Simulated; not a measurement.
# MgTlPdMn3N, a composed functional: a self-consistent calculation at fixed positions

Program: an electronic-structure code (development build), plane waves with its own PAW datasets. The cell is a stack of two films. It was generated, and needn't be a real material.

## Input

Lengths are in Å, energies in eV and positions fractional. Keys for the starting density, mixing and convergence are left out.

```yaml
crystal:
  lattice:
    - [3.707514, -0.007695, -0.003086]
    - [-0.007695, 3.723774, 0.000143]
    - [-0.006657, 0.000309, 8.018704]
  atoms:
    - { symbol: Mg, position: [0.413819, 0.122639, 0.295338] }
    - { symbol: Tl, position: [0.929823, 0.599365, 0.106873] }
    - { symbol: Pd, position: [0.450571, 0.917884, 0.568671] }
    - { symbol: Mn, position: [0.449758, 0.398489, 0.823352] }
    - { symbol: Mn, position: [0.958191, 0.885989, 0.839144] }
    - { symbol: Mn, position: [0.962809, 0.421268, 0.570768] }
    - { symbol: "N", position: [0.927095, 0.398447, 0.826491] }
kpoints:
  mp_grid: { grid: [5, 5, 3], shift: [0.0, 0.0, 0.0] }
magnetization:
  spin_polarized: false
scf:
  occupations: { method: cold, width: 0.0411 }
  lower_state_search: "off"
hamiltonian:
  pseudopotentials: { kind: paw }
  xc:
    exchange: { pbe: { weight: 1.0, kappa: 0.84, mu: 0.1036 } }
    correlation: lda
basis:
  ecutwfc: 420
```

## Result

- Free energy: -32222.7664 eV per cell, -4603.2523 eV per atom (its zero depends on the PAW datasets)
- Energy extrapolated to zero smearing: -32222.7656 eV per cell
- Valence electrons: 91
- k-points at the start of the run: 38
- Spin: not polarised

Electrons near each atom are the smooth valence density's integral over a sphere (radii in Å: Mg 1.40, Tl 1.40, Pd 1.40, Mn 1.40, N 1.02). The spheres may overlap, only waves up to 11 Å⁻¹ are summed, and the values aren't ionic charges.

| Atom | Electrons |
|---|---|
| Mg 1 | 9.05 |
| Tl 2 | 11.52 |
| Pd 3 | 17.44 |
| Mn 4 | 15.32 |
| Mn 5 | 15.39 |
| Mn 6 | 14.47 |
| N 7 | 5.26 |

Long-wave Fourier components of the smooth valence density, as its integral over the cell times exp(-iG·r), in electrons:

| h k l | d, Å | Re | Im |
|---|---|---|---|
| 0 0 1 | 8.019 | -5.57 | 25.7 |
| 0 0 2 | 4.009 | -2.72 | -0.58 |
| 0 1 0 | 3.724 | -3.43 | -0.84 |
| 1 0 0 | 3.708 | 3.09 | -0.72 |
| 0 1 1 | 3.377 | -9.36 | -0.14 |
| 0 1 -1 | 3.377 | -7.65 | 8.31 |
| 1 0 -1 | 3.367 | 12.9 | 1.82 |
| 1 0 1 | 3.363 | 9.15 | 9.43 |
| 0 1 2 | 2.729 | 5.35 | 12.7 |
| 0 1 -2 | 2.728 | -8.17 | 1.54 |
| 1 0 -2 | 2.724 | 2.54 | 7.62 |
| 1 0 2 | 2.720 | 8.02 | -2.21 |
| 0 0 3 | 2.673 | -24.7 | 17.3 |
| 1 -1 0 | 2.633 | -9.18 | -13.8 |

This state isn't known to be the ground state.
